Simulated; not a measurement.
# Pr3InO, PBEsol with spin-orbit coupling: a self-consistent calculation at fixed positions

Program: an electronic-structure code (development build), plane waves with its own PAW datasets. The cell is strained, with displaced atoms. It was generated, and needn't be a real material.

## Input

Lengths are in Å, energies in eV and positions fractional. Keys for the starting density, mixing and convergence are left out.

```yaml
crystal:
  lattice:
    - [4.974361, 0.039365, 0.095425]
    - [0.039365, 5.197817, -0.086476]
    - [0.095425, -0.086476, 5.013859]
  atoms:
    - { symbol: Pr, position: [0.003424, 0.495944, 0.484727], spin: 2, spin_axis: [0.01903, -0.01724, 0.99967] }
    - { symbol: Pr, position: [0.497462, 0.998775, 0.493772], spin: -2, spin_axis: [0.01903, -0.01724, 0.99967] }
    - { symbol: Pr, position: [0.477938, 0.488914, 0.996115], spin: 2, spin_axis: [0.01903, -0.01724, 0.99967] }
    - { symbol: In, position: [0.987677, 0.994453, 0.011765] }
    - { symbol: O, position: [0.499325, 0.502652, 0.496329] }
kpoints:
  mp_grid: { grid: [4, 4, 4], shift: [0.0, 0.5, 0.5] }
magnetization:
  noncollinear: true
  spin_orbit: true
scf:
  occupations: { method: fermi_dirac, width: 0.0136 }
hamiltonian:
  pseudopotentials: { kind: paw_fr }
  xc: pbesol
basis:
  ecutwfc: 420
```

## Result

- Free energy: -26635.8160 eV per cell, -5327.1632 eV per atom (its zero depends on the PAW datasets)
- Energy extrapolated to zero smearing: -26635.8094 eV per cell
- Valence electrons: 58
- k-points at the start of the run: 64
- Spin: spinor wavefunctions
- Total spin moment of the cell: about (-3.7, 5.3, 3.9) μB

Electrons near each atom are the smooth valence density's integral over a sphere (radii in Å: Pr 1.40, In 1.40, O 0.95). The spheres may overlap, only waves up to 11 Å⁻¹ are summed, and the values aren't ionic charges. The spin moments are the program's own, under a smooth weight round each atom that overlaps its neighbours', so an atom can show some of a neighbour's spin and they needn't add up to the total.

| Atom | Electrons | Spin moment (x, y, z), μB |
|---|---|---|
| Pr 1 | 10.50 | -0.98, 1.44, 1.05 |
| Pr 2 | 10.46 | -1.01, 1.40, 1.09 |
| Pr 3 | 10.49 | -0.98, 1.46, 1.04 |
| In 4 | 11.48 | 0.01, -0.02, -0.01 |
| O 5 | 5.62 | -0.02, 0.03, 0.02 |

Long-wave Fourier components of the smooth valence density, as its integral over the cell times exp(-iG·r), in electrons:

| h k l | d, Å | Re | Im |
|---|---|---|---|
| 0 1 0 | 5.195 | -4.18 | -0.37 |
| 0 0 1 | 5.009 | -4.08 | -1.95 |
| 1 0 0 | 4.971 | -4.02 | -0.85 |
| 0 1 -1 | 3.669 | 6.57 | 0.16 |
| 1 1 0 | 3.622 | 6.40 | 2.20 |
| 1 0 1 | 3.599 | 6.68 | -1.10 |
| 1 -1 0 | 3.562 | 6.61 | 1.23 |
| 0 1 1 | 3.546 | 6.61 | -0.43 |
| 1 0 -1 | 3.462 | 6.56 | 1.07 |
| 1 -1 1 | 2.976 | 19.7 | 0.62 |
| 1 1 1 | 2.941 | 19.2 | 2.38 |
| 1 1 -1 | 2.929 | 19.0 | 1.93 |
| 1 -1 -1 | 2.835 | 18.2 | 0.17 |
| 0 2 0 | 2.598 | 24.0 | 1.24 |

This state isn't known to be the ground state. An open f shell has many self-consistent states, and a run often ends in a higher one.
